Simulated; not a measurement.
# SbSe4Cd, PBE with spin-orbit coupling: a self-consistent calculation at fixed positions

Program: an electronic-structure code (development build), plane waves with its own PAW datasets. The cell is a known structure type with other elements put in, at an estimated volume. It was generated, and needn't be a real material.

## Input

Lengths are in Å, energies in eV and positions fractional. Keys for the starting density, mixing and convergence are left out.

```yaml
crystal:
  lattice:
    - [0.0, 0.0, 4.554839]
    - [6.038054, -6.038054, 2.277419]
    - [6.038054, 6.038054, -2.277419]
  atoms:
    - { symbol: Sb, position: [0.0, 0.0, 0.0] }
    - { symbol: Se, position: [0.424, 0.014, 0.282] }
    - { symbol: Se, position: [0.562, 0.282, 0.986] }
    - { symbol: Se, position: [0.156, 0.986, 0.718] }
    - { symbol: Se, position: [0.858, 0.718, 0.014] }
    - { symbol: Cd, position: [0.75, 0.5, 0.5] }
kpoints:
  mp_grid: { grid: [4, 2, 2], shift: [0.0, 0.5, 0.5] }
magnetization:
  noncollinear: true
  spin_orbit: true
scf:
  occupations: { method: fermi_dirac }
hamiltonian:
  pseudopotentials: { kind: paw_fr }
  xc: pbe
basis:
  ecutwfc: 420
```

## Result

- Free energy: -36616.6339 eV per cell, -6102.7723 eV per atom (its zero depends on the PAW datasets)
- Energy extrapolated to zero smearing: -36616.4364 eV per cell
- Valence electrons: 99
- k-points at the start of the run: 8
- Spin: spinor wavefunctions, with every site's spin moment under 0.01 μB

Electrons near each atom are the smooth valence density's integral over a sphere (radii in Å: Sb 1.40, Se 1.40, Cd 1.40). The spheres may overlap, only waves up to 11 Å⁻¹ are summed, and the values aren't ionic charges.

| Atom | Electrons |
|---|---|
| Sb 1 | 12.81 |
| Se 2 | 14.62 |
| Se 3 | 14.62 |
| Se 4 | 14.62 |
| Se 5 | 14.62 |
| Cd 6 | 18.51 |

Long-wave Fourier components of the smooth valence density, as its integral over the cell times exp(-iG·r), in electrons:

| h k l | d, Å | Re | Im |
|---|---|---|---|
| 0 1 0 | 8.539 | 19.0 | 0.00 |
| 0 0 1 | 8.539 | 19.0 | 0.00 |
| 0 1 1 | 6.038 | 19.1 | 0.00 |
| 0 1 -1 | 6.038 | 19.1 | 0.00 |
| 0 2 0 | 4.269 | 28.5 | 0.00 |
| 0 0 2 | 4.269 | 28.5 | 0.00 |
| 1 0 0 | 4.262 | 2.85 | 14.4 |
| 1 0 -1 | 4.262 | 2.85 | -14.4 |
| 1 1 0 | 4.262 | 2.85 | -14.4 |
| 1 1 -1 | 4.262 | 2.84 | 14.4 |
| 0 2 1 | 3.819 | -37.6 | 0.00 |
| 0 1 2 | 3.819 | -27.5 | 0.00 |
| 0 1 -2 | 3.819 | -37.6 | 0.00 |
| 0 2 -1 | 3.819 | -27.5 | 0.00 |

A later search on this cell and these settings reached a state 14 meV per atom lower, so the state above isn't the ground state.
